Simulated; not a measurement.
# Li4B2Zr, r2SCANh: a self-consistent calculation at fixed positions

Program: an electronic-structure code (development build), plane waves with its own PAW datasets. The cell is a known structure type with other elements put in, at an estimated volume. It was generated, and needn't be a real material.

## Input

Lengths are in Å, energies in eV and positions fractional. Keys for the starting density, mixing and convergence are left out.

```yaml
crystal:
  lattice:
    - [4.421409, 0.0, 0.0]
    - [-2.210705, 3.829053, 0.0]
    - [-2.210705, 1.276351, 5.675903]
  atoms:
    - { symbol: Li, position: [0.787, 0.213, 0.361] }
    - { symbol: Li, position: [0.213, 0.787, 0.639] }
    - { symbol: Li, position: [0.927, 0.073, 0.781] }
    - { symbol: Li, position: [0.073, 0.927, 0.219] }
    - { symbol: B, position: [0.635, 0.365, 0.905] }
    - { symbol: B, position: [0.365, 0.635, 0.095] }
    - { symbol: Zr, position: [0.5, 0.5, 0.5] }
kpoints:
  mp_grid: { grid: [3, 3, 2], shift: [0, 0, 0] }
magnetization:
  spin_polarized: false
scf:
  occupations: { method: gaussian, width: 0.0275 }
hamiltonian:
  pseudopotentials: { kind: paw }
  xc: r2scanh
basis:
  ecutwfc: 500
```

## Result

The hybrid ran on the mesh above. Its free energy and density were then corrected to a 5×5×3 mesh, by adding the change that an r2SCAN run showed between the two meshes.

- Free energy: -5322.4815 eV per cell, -760.3545 eV per atom (its zero depends on the PAW datasets)
- Valence electrons: 30
- k-points at the start of the run: 8
- Spin: not polarised

Electrons near each atom are the smooth valence density's integral over a sphere (radii in Å: Li 1.40, B 1.15, Zr 1.40). The spheres may overlap, only waves up to 11 Å⁻¹ are summed, and the values aren't ionic charges.

| Atom | Electrons |
|---|---|
| Li 1 | 3.03 |
| Li 2 | 3.03 |
| Li 3 | 2.82 |
| Li 4 | 2.82 |
| B 5 | 2.26 |
| B 6 | 2.26 |
| Zr 7 | 10.19 |

Long-wave Fourier components of the smooth valence density, as its integral over the cell times exp(-iG·r), in electrons:

| h k l | d, Å | Re | Im |
|---|---|---|---|
| 0 0 1 | 5.676 | -7.97 | 0.00 |
| 0 1 0 | 3.736 | -4.97 | 0.00 |
| 1 0 0 | 3.736 | -4.97 | 0.00 |
| 1 -1 -1 | 3.736 | -4.95 | 0.00 |
| 0 1 1 | 3.492 | 5.36 | 0.00 |
| 1 0 -1 | 3.492 | 5.36 | 0.00 |
| 1 -1 0 | 3.492 | 5.34 | 0.00 |
| 0 1 -1 | 2.847 | 4.26 | 0.00 |
| 1 0 1 | 2.847 | 4.26 | 0.00 |
| 1 -1 -2 | 2.847 | 4.25 | 0.00 |
| 0 0 2 | 2.838 | 2.06 | 0.00 |
| 1 -1 1 | 2.545 | -2.91 | 0.00 |
| 0 1 2 | 2.545 | -2.93 | 0.00 |
| 1 0 -2 | 2.545 | -2.93 | 0.00 |

This state isn't known to be the ground state.
